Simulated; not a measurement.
# O7As2Mg2, r2SCAN: a self-consistent calculation at fixed positions

Program: an electronic-structure code (development build), plane waves with its own PAW datasets. The cell is a slab in vacuum. It was generated, and needn't be a real material.

## Input

Lengths are in Å, energies in eV and positions fractional. Keys for the starting density, mixing and convergence are left out.

```yaml
crystal:
  lattice:
    - [5.477034, 0.0, 0.0]
    - [-1.500767, -5.143042, 0.0]
    - [0.0, 0.0, 20.60178153]
  atoms:
    - { symbol: O, position: [0.219926, 0.531025, 0.58387768] }
    - { symbol: O, position: [0.645785, 0.999374, 0.4625765] }
    - { symbol: O, position: [0.987334, 0.665311, 0.45258408] }
    - { symbol: O, position: [0.538169, 0.213816, 0.58741432] }
    - { symbol: As, position: [0.370055, 0.377153, 0.54701703] }
    - { symbol: As, position: [0.855743, 0.862443, 0.50428218] }
    - { symbol: O, position: [0.470227, 0.468533, 0.46377878] }
    - { symbol: O, position: [0.757235, 0.740064, 0.57330926] }
    - { symbol: O, position: [0.127228, 0.118932, 0.51805616] }
    - { symbol: Mg, position: [0.742333, 0.317049, 0.41372653] }
    - { symbol: Mg, position: [0.331407, 0.726719, 0.41258568] }
kpoints:
  mp_grid: { grid: [4, 4, 1], shift: [0.5, 0.5, 0.0] }
magnetization:
  spin_polarized: false
scf:
  occupations: { method: gaussian, width: 0.0172 }
  lower_state_search: "off"
hamiltonian:
  pseudopotentials: { kind: paw }
  xc: r2scan
efield:
  axis: 3
  dipole_correction: true
  amplitude: 0.114
basis:
  ecutwfc: 500
```

## Result

- Free energy: -17554.5607 eV per cell, -1595.8692 eV per atom (its zero depends on the PAW datasets)
- Energy extrapolated to zero smearing: -17554.5595 eV per cell
- Valence electrons: 92
- k-points at the start of the run: 8
- Spin: not polarised

Electrons near each atom are the smooth valence density's integral over a sphere (radii in Å: O 0.95, As 1.40, Mg 1.40). The spheres may overlap, only waves up to 11 Å⁻¹ are summed, and the values aren't ionic charges.

| Atom | Electrons |
|---|---|
| O 1 | 5.86 |
| O 2 | 5.79 |
| O 3 | 5.77 |
| O 4 | 5.61 |
| As 5 | 17.05 |
| As 6 | 16.41 |
| O 7 | 5.76 |
| O 8 | 5.75 |
| O 9 | 5.91 |
| Mg 10 | 9.16 |
| Mg 11 | 9.08 |

Long-wave Fourier components of the smooth valence density, as the integral over the cell of the density times exp(-iG·r), in electrons:

| h k l | d, Å | Re | Im |
|---|---|---|---|
| 0 0 1 | 20.602 | -84.7 | -0.34 |
| 0 0 2 | 10.301 | 65.1 | 0.07 |
| 0 0 3 | 6.867 | -39.2 | 0.77 |
| 1 0 0 | 5.258 | -8.91 | 3.04 |
| 0 0 4 | 5.150 | 13.7 | -1.73 |
| 0 1 0 | 5.143 | -8.72 | 2.66 |
| 1 0 1 | 5.095 | 11.1 | -4.37 |
| 1 0 -1 | 5.095 | 3.40 | -1.94 |
| 0 1 1 | 4.990 | 11.0 | -3.75 |
| 0 1 -1 | 4.990 | 2.93 | -1.82 |
| 1 0 2 | 4.683 | -9.91 | 5.61 |
| 1 0 -2 | 4.683 | 4.29 | 1.31 |
| 0 1 2 | 4.601 | -9.41 | 4.90 |
| 0 1 -2 | 4.601 | 5.05 | 1.28 |

This state isn't known to be the ground state.
